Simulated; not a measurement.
# Mn2F6, PBE: a self-consistent calculation at fixed positions

Program: an electronic-structure code (development build), plane waves with its own PAW datasets. The cell is a known structure type with other elements put in, then strained and with its atoms displaced. It was generated, and needn't be a real material.

## Input

Lengths are in Å, energies in eV and positions fractional. Keys for the starting density, mixing and convergence are left out.

```yaml
crystal:
  lattice:
    - [2.771579, 4.909338, 0.003623]
    - [-2.765254, 4.905686, -0.06599]
    - [0.039506, -0.020435, 3.233431]
  atoms:
    - { symbol: Mn, position: [0.323517, 0.356998, 0.256322] }
    - { symbol: Mn, position: [0.66598, 0.670397, 0.752661] }
    - { symbol: F, position: [0.394158, 0.912495, 0.250021] }
    - { symbol: F, position: [0.080291, 0.304532, 0.754196] }
    - { symbol: F, position: [0.695622, 0.390092, 0.235321] }
    - { symbol: F, position: [0.614315, 0.081843, 0.768526] }
    - { symbol: F, position: [0.906933, 0.701839, 0.239967] }
    - { symbol: F, position: [0.308392, 0.60703, 0.737255] }
kpoints:
  mp_grid: { grid: [4, 4, 6], shift: [0.0, 0.0, 0.5] }
magnetization:
  spin_polarized: false
scf:
  occupations: { method: fermi_dirac }
  lower_state_search: "off"
hamiltonian:
  pseudopotentials: { kind: paw }
  xc: pbe
basis:
  ecutwfc: 420
```

## Result

- Free energy: -12642.0032 eV per cell, -1580.2504 eV per atom (its zero depends on the PAW datasets)
- Energy extrapolated to zero smearing: -12641.7341 eV per cell
- Valence electrons: 72
- k-points at the start of the run: 48
- Spin: not polarised

Electrons near each atom are the smooth valence density's integral over a sphere (radii in Å: Mn 1.40, F 0.96). The spheres may overlap, only waves up to 11 Å⁻¹ are summed, and the values aren't ionic charges.

| Atom | Electrons |
|---|---|
| Mn 1 | 14.04 |
| Mn 2 | 14.07 |
| F 3 | 6.62 |
| F 4 | 6.62 |
| F 5 | 6.62 |
| F 6 | 6.62 |
| F 7 | 6.63 |
| F 8 | 6.64 |

Long-wave Fourier components of the smooth valence density, as its integral over the cell times exp(-iG·r), in electrons:

| h k l | d, Å | Re | Im |
|---|---|---|---|
| 1 1 0 | 4.907 | -14.8 | 0.42 |
| 1 0 0 | 4.825 | -15.1 | 0.37 |
| 0 1 0 | 4.818 | -16.6 | 1.35 |
| 0 0 1 | 3.232 | 0.98 | -0.02 |
| 2 1 0 | 2.818 | 7.72 | -0.92 |
| 1 2 0 | 2.814 | 7.10 | -2.77 |
| 1 -1 0 | 2.768 | 7.99 | 3.00 |
| 0 1 -1 | 2.720 | 7.93 | -1.41 |
| 1 1 -1 | 2.715 | -9.11 | 0.42 |
| 1 0 1 | 2.705 | -8.46 | 1.57 |
| 1 1 1 | 2.684 | 8.19 | -0.94 |
| 1 0 -1 | 2.667 | 8.42 | 2.04 |
| 0 1 1 | 2.651 | -6.82 | 0.95 |
| 2 2 0 | 2.454 | -11.1 | 1.21 |

This state isn't known to be the ground state.
